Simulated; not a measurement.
# Pb2CoTeO6, PBE: a self-consistent calculation at fixed positions

Program: an electronic-structure code (development build), plane waves with its own PAW datasets. The cell is strained, with displaced atoms. It was generated, and needn't be a real material.

## Input

Lengths are in Å, energies in eV and positions fractional. Keys for the starting density, mixing and convergence are left out.

```yaml
crystal:
  lattice:
    - [-2.82532, 2.822069, 3.997874]
    - [2.843973, -2.830253, 4.016856]
    - [2.831152, 2.836085, -4.003663]
  atoms:
    - { symbol: Pb, position: [0.257452, 0.754299, 0.502744] }
    - { symbol: Pb, position: [0.747641, 0.270486, 0.525882] }
    - { symbol: Co, position: [0.994207, 0.996694, 0.97832] }
    - { symbol: Te, position: [0.509473, 0.489872, 0.007657] }
    - { symbol: O, position: [0.251003, 0.263366, 0.525369] }
    - { symbol: O, position: [0.279432, 0.759263, 0.010488] }
    - { symbol: O, position: [0.749952, 0.737947, 0.477644] }
    - { symbol: O, position: [0.754638, 0.258766, 0.002286] }
    - { symbol: O, position: [0.266118, 0.27198, 0.027711] }
    - { symbol: O, position: [0.721896, 0.729955, 0.982047] }
kpoints:
  mp_grid: { grid: [4, 4, 5], shift: [0.0, 0.5, 0.0] }
magnetization:
  spin_polarized: false
scf:
  occupations: { method: fermi_dirac }
  lower_state_search: "off"
hamiltonian:
  pseudopotentials: { kind: paw }
  xc: pbe
basis:
  ecutwfc: 420
```

## Result

- Free energy: -39317.0073 eV per cell, -3931.7007 eV per atom (its zero depends on the PAW datasets)
- Energy extrapolated to zero smearing: -39316.9410 eV per cell
- Valence electrons: 97
- k-points at the start of the run: 40
- Spin: not polarised

Electrons near each atom are the smooth valence density's integral over a sphere (radii in Å: Pb 1.40, Co 1.39, Te 1.40, O 0.95). The spheres may overlap, only waves up to 11 Å⁻¹ are summed, and the values aren't ionic charges.

| Atom | Electrons |
|---|---|
| Pb 1 | 11.73 |
| Pb 2 | 11.75 |
| Co 3 | 16.64 |
| Te 4 | 15.33 |
| O 5 | 5.68 |
| O 6 | 5.66 |
| O 7 | 5.75 |
| O 8 | 5.74 |
| O 9 | 5.72 |
| O 10 | 5.71 |

Long-wave Fourier components of the smooth valence density, as its integral over the cell times exp(-iG·r), in electrons:

| h k l | d, Å | Re | Im |
|---|---|---|---|
| 0 1 0 | 4.642 | -0.73 | -0.34 |
| 0 1 -1 | 4.627 | 1.18 | -2.94 |
| 1 0 -1 | 4.621 | 2.49 | -1.12 |
| 1 0 0 | 4.618 | -0.42 | 1.26 |
| 0 0 1 | 4.011 | 16.6 | 2.42 |
| 1 1 -1 | 4.007 | 16.6 | -2.33 |
| 1 -1 0 | 4.003 | 16.6 | -1.33 |
| 0 2 -1 | 2.839 | 26.1 | -0.06 |
| 1 -1 -1 | 2.837 | 25.9 | 0.59 |
| 1 1 0 | 2.837 | 26.3 | -2.19 |
| 1 1 -2 | 2.832 | 25.8 | -2.18 |
| 1 -1 1 | 2.829 | 25.8 | 0.93 |
| 2 0 -1 | 2.825 | 26.1 | 0.01 |
| 0 1 1 | 2.422 | 4.71 | 1.38 |

This state isn't known to be the ground state.
